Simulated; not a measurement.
# Ni2Pb2Sb3Ca3, PBE: a self-consistent calculation at fixed positions

Program: an electronic-structure code (development build), plane waves with its own PAW datasets. The cell is a stack of two films. It was generated, and needn't be a real material.

## Input

Lengths are in Å, energies in eV and positions fractional. Keys for the starting density, mixing and convergence are left out.

```yaml
crystal:
  lattice:
    - [4.315004, 0.00843, 0.032148]
    - [-2.150201, 3.74814, -0.053975]
    - [0.126005, -0.171536, 17.038247]
  atoms:
    - { symbol: Ni, position: [0.642992, 0.08534, 0.111743] }
    - { symbol: Ni, position: [0.939792, 0.746339, 0.271954] }
    - { symbol: Pb, position: [0.309531, 0.388251, 0.045538] }
    - { symbol: Pb, position: [0.308444, 0.390752, 0.197773] }
    - { symbol: Sb, position: [0.496654, 0.490529, 0.39387] }
    - { symbol: Sb, position: [0.80184, 0.109186, 0.609451] }
    - { symbol: Sb, position: [0.150404, 0.803094, 0.842556] }
    - { symbol: Ca, position: [0.149108, 0.838816, 0.494911] }
    - { symbol: Ca, position: [0.466266, 0.438743, 0.712048] }
    - { symbol: Ca, position: [0.836876, 0.127844, 0.937023] }
kpoints:
  mp_grid: { grid: [5, 5, 1], shift: [0.0, 0.0, 0.5] }
magnetization:
  spin_polarized: false
scf:
  occupations: { method: gaussian, width: 0.0313 }
  lower_state_search: "off"
hamiltonian:
  pseudopotentials: { kind: paw }
  xc: pbe
basis:
  ecutwfc: 420
```

## Result

- Free energy: -60395.6885 eV per cell, -6039.5688 eV per atom (its zero depends on the PAW datasets)
- Energy extrapolated to zero smearing: -60395.6853 eV per cell
- Valence electrons: 139
- k-points at the start of the run: 13
- Spin: not polarised

Electrons near each atom are the smooth valence density's integral over a sphere (radii in Å: Ni 1.38, Pb 1.40, Sb 1.40, Ca 1.40). The spheres may overlap, only waves up to 11 Å⁻¹ are summed, and the values aren't ionic charges.

| Atom | Electrons |
|---|---|
| Ni 1 | 17.43 |
| Ni 2 | 17.23 |
| Pb 3 | 12.29 |
| Pb 4 | 12.15 |
| Sb 5 | 13.06 |
| Sb 6 | 13.21 |
| Sb 7 | 13.19 |
| Ca 8 | 8.51 |
| Ca 9 | 8.45 |
| Ca 10 | 8.69 |

Long-wave Fourier components of the smooth valence density, as its integral over the cell times exp(-iG·r), in electrons:

| h k l | d, Å | Re | Im |
|---|---|---|---|
| 0 0 1 | 17.034 | 10.8 | -20.5 |
| 0 0 2 | 8.517 | -5.34 | -11.6 |
| 0 0 3 | 5.678 | -4.76 | 1.15 |
| 0 0 4 | 4.259 | -12.0 | -6.31 |
| 0 1 0 | 3.752 | 1.72 | -3.45 |
| 1 0 0 | 3.747 | -2.03 | 0.42 |
| 1 -1 0 | 3.734 | 10.1 | 0.17 |
| 0 1 -1 | 3.680 | 4.10 | -24.3 |
| 1 -1 1 | 3.665 | -16.2 | -1.98 |
| 1 0 1 | 3.662 | -1.08 | 0.87 |
| 1 0 -1 | 3.657 | -5.84 | -8.77 |
| 0 1 1 | 3.648 | 9.55 | -2.90 |
| 1 -1 -1 | 3.630 | -4.53 | 25.2 |
| 0 1 -2 | 3.459 | 41.5 | -3.42 |

This state isn't known to be the ground state.
